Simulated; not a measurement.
# Cr2F12Mg2, PBE +U: a self-consistent calculation at fixed positions

Program: an electronic-structure code (development build), plane waves with its own PAW datasets. The cell matches entry 1525281 of the Crystallography Open Database, at 0.995 times its volume per atom.

## Input

Lengths are in Å, energies in eV and positions fractional. Keys for the starting density, mixing and convergence are left out.

```yaml
crystal:
  lattice:
    - [5.08318984, 2.93479079, 8.74855811]
    - [-2.54159492, 1.46739539, 4.37427906]
    - [0.0, -2.9347808, 4.37427906]
  atoms:
    - { symbol: Cr, position: [0.0, 0.0, 0.0] }
    - { symbol: Cr, position: [0.5, 0.0, 0.0] }
    - { symbol: F, position: [0.1225, 0.655, 0.86] }
    - { symbol: F, position: [0.6225, 0.655, 0.86] }
    - { symbol: F, position: [0.43, 0.245, 0.655] }
    - { symbol: F, position: [0.93, 0.245, 0.655] }
    - { symbol: F, position: [0.3275, 0.86, 0.245] }
    - { symbol: F, position: [0.8275, 0.86, 0.245] }
    - { symbol: F, position: [0.3775, 0.345, 0.14] }
    - { symbol: F, position: [0.8775, 0.345, 0.14] }
    - { symbol: F, position: [0.07, 0.755, 0.345] }
    - { symbol: F, position: [0.57, 0.755, 0.345] }
    - { symbol: F, position: [0.1725, 0.14, 0.755] }
    - { symbol: F, position: [0.6725, 0.14, 0.755] }
    - { symbol: Mg, position: [0.25, 0.5, 0.5] }
    - { symbol: Mg, position: [0.75, 0.5, 0.5] }
kpoints:
  mp_grid: { grid: [2, 4, 4], shift: [0.0, 0.0, 0.0] }
magnetization:
  spin_polarized: true
scf:
  occupations: { method: gaussian, width: 0.1069 }
hamiltonian:
  pseudopotentials: { kind: paw }
  xc: pbe
  hubbard:
    projectors: all-electron-ortho-atomic
    sites: [{ species: Cr, l: d, u_eff: 3.15 }]
basis:
  ecutwfc: 420
```

## Result

- Free energy: -20311.0578 eV per cell, -1269.4411 eV per atom (its zero depends on the PAW datasets)
- Energy extrapolated to zero smearing: -20311.0578 eV per cell
- Valence electrons: 132
- k-points at the start of the run: 20
- Spin: collinear
- Total spin moment of the cell: about 4.0 μB

Electrons near each atom are the smooth valence density's integral over a sphere (radii in Å: Cr 1.40, F 0.96, Mg 1.40). The spheres may overlap, only waves up to 11 Å⁻¹ are summed, and the values aren't ionic charges. The spin moments are the program's own, from other spheres that don't overlap.

| Atom | Electrons | Spin moment, μB |
|---|---|---|
| Cr 1 | 14.81 | 1.67 |
| Cr 2 | 14.81 | 1.67 |
| F 3 | 6.75 | -0.01 |
| F 4 | 6.75 | -0.01 |
| F 5 | 6.75 | -0.01 |
| F 6 | 6.75 | -0.01 |
| F 7 | 6.75 | 0.00 |
| F 8 | 6.75 | 0.00 |
| F 9 | 6.75 | -0.01 |
| F 10 | 6.75 | -0.01 |
| F 11 | 6.75 | -0.01 |
| F 12 | 6.75 | -0.01 |
| F 13 | 6.75 | 0.00 |
| F 14 | 6.75 | 0.00 |
| Mg 15 | 10.05 | 0.00 |
| Mg 16 | 10.05 | 0.00 |

Long-wave Fourier components of the smooth valence density, as its integral over the cell times exp(-iG·r), in electrons:

| h k l | d, Å | Re | Im |
|---|---|---|---|
| 2 1 1 | 4.374 | 10.5 | 0.00 |
| 0 0 1 | 4.174 | 8.16 | 0.00 |
| 2 0 0 | 4.174 | 8.16 | 0.00 |
| 0 1 0 | 4.174 | 8.16 | 0.00 |
| 2 1 0 | 3.656 | 49.6 | 0.00 |
| 0 1 1 | 3.656 | 49.6 | 0.00 |
| 2 0 1 | 3.656 | 49.6 | 0.00 |
| 2 2 1 | 2.631 | 18.0 | 0.00 |
| 4 1 1 | 2.631 | 18.0 | 0.00 |
| 2 1 2 | 2.631 | 18.0 | 0.00 |
| 2 0 -1 | 2.542 | 3.29 | 0.00 |
| 0 1 -1 | 2.542 | 3.29 | 0.00 |
| 2 -1 0 | 2.542 | 3.29 | 0.00 |
| 4 2 1 | 2.254 | 1.79 | 0.00 |

This state isn't known to be the ground state.
